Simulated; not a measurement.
# Rb2Br6W, a composed functional: a self-consistent calculation at fixed positions

Program: an electronic-structure code (development build), plane waves with its own PAW datasets. The cell is a slab in vacuum. It was generated, and needn't be a real material.

## Input

Lengths are in Å, energies in eV and positions fractional. Keys for the starting density, mixing and convergence are left out.

```yaml
crystal:
  lattice:
    - [7.655651, 0.0, 0.0]
    - [-3.761138, 6.535751, 0.0]
    - [0.0, 0.0, 20.16190834]
  atoms:
    - { symbol: Rb, position: [0.539788, 0.52885, 0.57841292] }
    - { symbol: Rb, position: [0.16799, 0.847169, 0.42288934] }
    - { symbol: Br, position: [0.032857, 0.013222, 0.57195126] }
    - { symbol: Br, position: [0.201725, 0.348201, 0.43161798] }
    - { symbol: Br, position: [0.679384, 0.324824, 0.42383384] }
    - { symbol: Br, position: [0.51421, 0.000688, 0.5670444] }
    - { symbol: Br, position: [0.981349, 0.495103, 0.56825323] }
    - { symbol: Br, position: [0.674054, 0.841979, 0.42158708] }
    - { symbol: W, position: [0.851495, 0.15651, 0.50947279] }
kpoints:
  mp_grid: { grid: [3, 3, 1], shift: [0.0, 0.0, 0.0] }
magnetization:
  spin_polarized: false
scf:
  occupations: { method: gaussian, width: 0.1448 }
  lower_state_search: "off"
hamiltonian:
  pseudopotentials: { kind: paw }
  xc:
    exchange: { pbe: { weight: 1.0, kappa: 0.872, mu: 0.1154 } }
    correlation: { pbe: { weight: 1.0, beta: 0.0646 } }
efield:
  axis: 3
  dipole_correction: true
  amplitude: -0.005
basis:
  ecutwfc: 420
```

## Result

- Free energy: -33007.0145 eV per cell, -3667.4461 eV per atom (its zero depends on the PAW datasets)
- Energy extrapolated to zero smearing: -33006.9464 eV per cell
- Valence electrons: 74
- k-points at the start of the run: 5
- Spin: not polarised

Electrons near each atom are the smooth valence density's integral over a sphere (radii in Å: Rb 1.40, Br 1.40, W 1.40). The spheres may overlap, only waves up to 11 Å⁻¹ are summed, and the values aren't ionic charges.

| Atom | Electrons |
|---|---|
| Rb 1 | 7.43 |
| Rb 2 | 7.43 |
| Br 3 | 6.10 |
| Br 4 | 6.01 |
| Br 5 | 6.01 |
| Br 6 | 6.09 |
| Br 7 | 6.09 |
| Br 8 | 6.01 |
| W 9 | 12.06 |

Long-wave Fourier components of the smooth valence density, as its integral over the cell times exp(-iG·r), in electrons:

| h k l | d, Å | Re | Im |
|---|---|---|---|
| 0 0 1 | 20.162 | -66.4 | 0.20 |
| 0 0 2 | 10.081 | 46.4 | -0.72 |
| 0 0 3 | 6.721 | -21.1 | 1.66 |
| 1 0 0 | 6.635 | 5.90 | 10.1 |
| 1 -1 0 | 6.577 | -2.99 | 8.62 |
| 0 1 0 | 6.536 | 6.57 | -8.58 |
| 1 0 1 | 6.303 | -7.70 | -9.94 |
| 1 0 -1 | 6.303 | -4.36 | -9.43 |
| 1 -1 1 | 6.252 | 2.30 | -7.72 |
| 1 -1 -1 | 6.252 | 4.08 | -9.82 |
| 0 1 1 | 6.217 | -5.59 | 7.50 |
| 0 1 -1 | 6.217 | -7.30 | 9.85 |
| 1 0 2 | 5.543 | 9.46 | 9.02 |
| 1 0 -2 | 5.543 | 3.18 | 8.20 |

This state isn't known to be the ground state.
